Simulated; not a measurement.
# Mg8Eu4, a composed functional: a self-consistent calculation at fixed positions

Program: an electronic-structure code (development build), plane waves with its own PAW datasets. The cell is a known structure type with other elements put in, at an estimated volume. It was generated, and needn't be a real material.

## Input

Lengths are in Å, energies in eV and positions fractional. Keys for the starting density, mixing and convergence are left out.

```yaml
crystal:
  lattice:
    - [3.15037, 5.456598, 0.0]
    - [-3.15037, 5.456598, 0.0]
    - [0.0, 0.0, 10.215154]
  atoms:
    - { symbol: Mg, position: [0.833, 0.833, 0.25] }
    - { symbol: Mg, position: [0.167, 0.666, 0.75] }
    - { symbol: Mg, position: [0.334, 0.833, 0.25] }
    - { symbol: Mg, position: [0.167, 0.167, 0.75] }
    - { symbol: Mg, position: [0.833, 0.334, 0.25] }
    - { symbol: Mg, position: [0.666, 0.167, 0.75] }
    - { symbol: Mg, position: [0.0, 0.0, 0.0] }
    - { symbol: Mg, position: [0.0, 0.0, 0.5] }
    - { symbol: Eu, position: [0.3333, 0.3334, 0.057] }
    - { symbol: Eu, position: [0.6666, 0.6667, 0.557] }
    - { symbol: Eu, position: [0.3333, 0.3334, 0.443] }
    - { symbol: Eu, position: [0.6667, 0.6667, 0.943] }
kpoints:
  mp_grid: { grid: [4, 4, 2], shift: [0.0, 0.0, 0.0] }
magnetization:
  spin_polarized: false
scf:
  occupations: { method: cold, width: 0.0164 }
  lower_state_search: "off"
hamiltonian:
  pseudopotentials: { kind: paw }
  xc: { exchange: { pbe: 0.56, rpbe: 0.44 }, correlation: pbesol }
basis:
  ecutwfc: 420
```

## Result

- Free energy: -50522.0906 eV per cell, -4210.1742 eV per atom (its zero depends on the PAW datasets)
- Energy extrapolated to zero smearing: -50522.0923 eV per cell
- Valence electrons: 148
- k-points at the start of the run: 14
- Spin: not polarised

Electrons near each atom are the smooth valence density's integral over a sphere (radii in Å: Mg 1.40, Eu 1.40). The spheres may overlap, only waves up to 11 Å⁻¹ are summed, and the values aren't ionic charges.

| Atom | Electrons |
|---|---|
| Mg 1 | 8.88 |
| Mg 2 | 8.88 |
| Mg 3 | 8.88 |
| Mg 4 | 8.88 |
| Mg 5 | 8.88 |
| Mg 6 | 8.88 |
| Mg 7 | 8.88 |
| Mg 8 | 8.88 |
| Eu 9 | 14.70 |
| Eu 10 | 14.70 |
| Eu 11 | 14.70 |
| Eu 12 | 14.70 |

Long-wave Fourier components of the smooth valence density, as its integral over the cell times exp(-iG·r), in electrons:

| h k l | d, Å | Re | Im |
|---|---|---|---|
| 0 1 0 | 5.457 | -1.49 | 0.01 |
| 1 1 0 | 5.457 | -1.48 | 0.00 |
| 1 0 0 | 5.457 | -1.48 | 0.00 |
| 0 0 2 | 5.108 | 6.20 | 0.00 |
| 0 1 1 | 4.813 | -1.15 | 0.00 |
| 0 1 -1 | 4.813 | 1.15 | 0.00 |
| 1 1 1 | 4.813 | 1.15 | 0.00 |
| 1 1 -1 | 4.813 | -1.16 | 0.01 |
| 1 0 1 | 4.813 | -1.15 | 0.00 |
| 1 0 -1 | 4.813 | 1.16 | 0.01 |
| 0 1 2 | 3.729 | -9.18 | 0.01 |
| 0 1 -2 | 3.729 | -9.18 | 0.01 |
| 1 1 2 | 3.729 | -9.18 | 0.00 |
| 1 1 -2 | 3.729 | -9.18 | 0.01 |

This state isn't known to be the ground state.
